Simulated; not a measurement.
# Se6Tl6B2, r2SCAN: a self-consistent calculation at fixed positions

Program: an electronic-structure code (development build), plane waves with its own PAW datasets. The cell is a known structure type with other elements put in, at an estimated volume, with no exact symmetry. It was generated, and needn't be a real material.

## Input

Lengths are in Å, energies in eV and positions fractional. Keys for the starting density, mixing and convergence are left out.

```yaml
crystal:
  lattice:
    - [5.52135793, -0.04590394, -0.02748256]
    - [-0.08178137, 9.69881766, -0.11206487]
    - [-0.9929772, -0.06854404, 6.64804111]
  atoms:
    - { symbol: Se, position: [0.680986, 0.243312, 0.407256] }
    - { symbol: Se, position: [0.339654, 0.762625, 0.555786] }
    - { symbol: Tl, position: [0.729621, 0.538791, 0.342812] }
    - { symbol: Tl, position: [0.251631, 0.036951, 0.653509] }
    - { symbol: Tl, position: [0.259631, 0.456234, 0.679033] }
    - { symbol: Tl, position: [0.703976, 0.951963, 0.324054] }
    - { symbol: B, position: [0.416862, 0.26901, 0.265538] }
    - { symbol: B, position: [0.582806, 0.748049, 0.753588] }
    - { symbol: Se, position: [0.202695, 0.104918, 0.169014] }
    - { symbol: Se, position: [0.737056, 0.56923, 0.819976] }
    - { symbol: Se, position: [0.74357, 0.913699, 0.860459] }
    - { symbol: Se, position: [0.254091, 0.419855, 0.193113] }
    - { symbol: Tl, position: [0.821911, 0.237025, 0.958742] }
    - { symbol: Tl, position: [0.228226, 0.740758, 0.038142] }
kpoints:
  mp_grid: { grid: [4, 2, 3], shift: [0.0, 0.0, 0.5] }
magnetization:
  spin_polarized: false
scf:
  occupations: { method: fermi_dirac }
  lower_state_search: "off"
hamiltonian:
  pseudopotentials: { kind: paw }
  xc: r2scan
basis:
  ecutwfc: 500
```

## Result

- Free energy: -101935.6045 eV per cell, -7281.1146 eV per atom (its zero depends on the PAW datasets)
- Energy extrapolated to zero smearing: -101935.6038 eV per cell
- Valence electrons: 180
- k-points at the start of the run: 14
- Spin: not polarised

Electrons near each atom are the smooth valence density's integral over a sphere (radii in Å: Se 1.40, Tl 1.40, B 1.15). The spheres may overlap, only waves up to 11 Å⁻¹ are summed, and the values aren't ionic charges.

| Atom | Electrons |
|---|---|
| Se 1 | 15.59 |
| Se 2 | 15.44 |
| Tl 3 | 11.22 |
| Tl 4 | 11.22 |
| Tl 5 | 11.20 |
| Tl 6 | 11.21 |
| B 7 | 3.90 |
| B 8 | 3.43 |
| Se 9 | 15.23 |
| Se 10 | 15.19 |
| Se 11 | 15.25 |
| Se 12 | 15.43 |
| Tl 13 | 11.25 |
| Tl 14 | 11.16 |

Long-wave Fourier components of the smooth valence density, as its integral over the cell times exp(-iG·r), in electrons:

| h k l | d, Å | Re | Im |
|---|---|---|---|
| 0 1 0 | 9.696 | -0.37 | -2.00 |
| 0 0 1 | 6.642 | 0.98 | -4.88 |
| 0 1 -1 | 5.540 | 29.3 | 0.21 |
| 1 0 0 | 5.456 | -14.4 | 0.04 |
| 0 1 1 | 5.421 | -25.6 | -1.65 |
| 0 2 0 | 4.848 | 9.20 | 0.37 |
| 1 -1 0 | 4.796 | -0.05 | 9.75 |
| 1 1 0 | 4.715 | 5.37 | -7.04 |
| 1 0 -1 | 4.573 | 29.4 | 3.52 |
| 1 -1 -1 | 4.137 | 17.5 | 7.76 |
| 1 1 -1 | 4.135 | -20.2 | 4.25 |
| 0 2 -1 | 3.960 | 2.71 | -7.77 |
| 1 0 1 | 3.931 | 8.86 | 2.75 |
| 0 2 1 | 3.873 | 0.66 | 3.25 |

This state isn't known to be the ground state.
